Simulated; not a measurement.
# H7Be4Te, r2SCAN with spin-orbit coupling: a self-consistent calculation at fixed positions

Program: an electronic-structure code (development build), plane waves with its own PAW datasets. The cell is a known structure type with other elements put in, then strained and with its atoms displaced. It was generated, and needn't be a real material.

## Input

Lengths are in Å, energies in eV and positions fractional. Keys for the starting density, mixing and convergence are left out.

```yaml
crystal:
  lattice:
    - [-0.000491, 3.704084, 3.707766]
    - [3.70898, 7.1e-05, 3.707204]
    - [3.707975, 3.702517, 0.001076]
  atoms:
    - { symbol: H, position: [0.750208, 0.755041, 0.741788] }
    - { symbol: H, position: [0.7512, 0.247929, 0.255079] }
    - { symbol: H, position: [0.75221, 0.256344, 0.734837] }
    - { symbol: H, position: [0.262447, 0.741313, 0.745433] }
    - { symbol: H, position: [0.247545, 0.753466, 0.259763] }
    - { symbol: H, position: [0.750042, 0.750484, 0.249525] }
    - { symbol: H, position: [0.252766, 0.258183, 0.743333] }
    - { symbol: Be, position: [0.627171, 0.623081, 0.627075] }
    - { symbol: Be, position: [0.126438, 0.618305, 0.627475] }
    - { symbol: Be, position: [0.623579, 0.621023, 0.119838] }
    - { symbol: Be, position: [0.630593, 0.119906, 0.624871] }
    - { symbol: Te, position: [0.007647, 0.998328, 0.996449] }
kpoints:
  mp_grid: { grid: [4, 4, 4], shift: [0.0, 0.0, 0.0] }
magnetization:
  noncollinear: true
  spin_orbit: true
scf:
  occupations: { method: fermi_dirac }
hamiltonian:
  pseudopotentials: { kind: paw_fr }
  xc: r2scan
basis:
  ecutwfc: 500
```

## Result

- Free energy: -7458.2206 eV per cell, -621.5184 eV per atom (its zero depends on the PAW datasets)
- Energy extrapolated to zero smearing: -7458.1470 eV per cell
- Valence electrons: 31
- k-points at the start of the run: 36
- Spin: spinor wavefunctions, with every site's spin moment under 0.01 μB

Electrons near each atom are the smooth valence density's integral over a sphere (radii in Å: H 0.66, Be 1.31, Te 1.40). The spheres may overlap, only waves up to 11 Å⁻¹ are summed, and the values aren't ionic charges.

| Atom | Electrons |
|---|---|
| H 1 | 0.74 |
| H 2 | 0.73 |
| H 3 | 0.73 |
| H 4 | 0.73 |
| H 5 | 0.73 |
| H 6 | 0.71 |
| H 7 | 0.73 |
| Be 8 | 2.11 |
| Be 9 | 2.12 |
| Be 10 | 2.01 |
| Be 11 | 2.11 |
| Te 12 | 14.27 |

Long-wave Fourier components of the smooth valence density, as its integral over the cell times exp(-iG·r), in electrons:

| h k l | d, Å | Re | Im |
|---|---|---|---|
| 1 0 0 | 4.281 | 10.2 | 1.77 |
| 1 1 1 | 4.280 | 10.2 | -2.57 |
| 0 1 0 | 4.280 | 10.2 | 2.41 |
| 0 0 1 | 4.278 | 10.1 | 2.66 |
| 0 1 1 | 3.709 | 11.7 | 0.25 |
| 1 1 0 | 3.707 | 11.8 | -0.39 |
| 1 0 1 | 3.703 | 11.7 | -0.40 |
| 1 2 1 | 2.622 | 7.65 | -0.03 |
| 1 0 -1 | 2.622 | 7.64 | -0.55 |
| 1 -1 0 | 2.621 | 7.61 | -0.34 |
| 2 1 1 | 2.620 | 7.61 | -0.52 |
| 1 1 2 | 2.620 | 7.70 | 0.11 |
| 0 1 -1 | 2.619 | 7.68 | 0.05 |
| 1 -1 -1 | 2.236 | 7.26 | -0.89 |

This state isn't known to be the ground state.
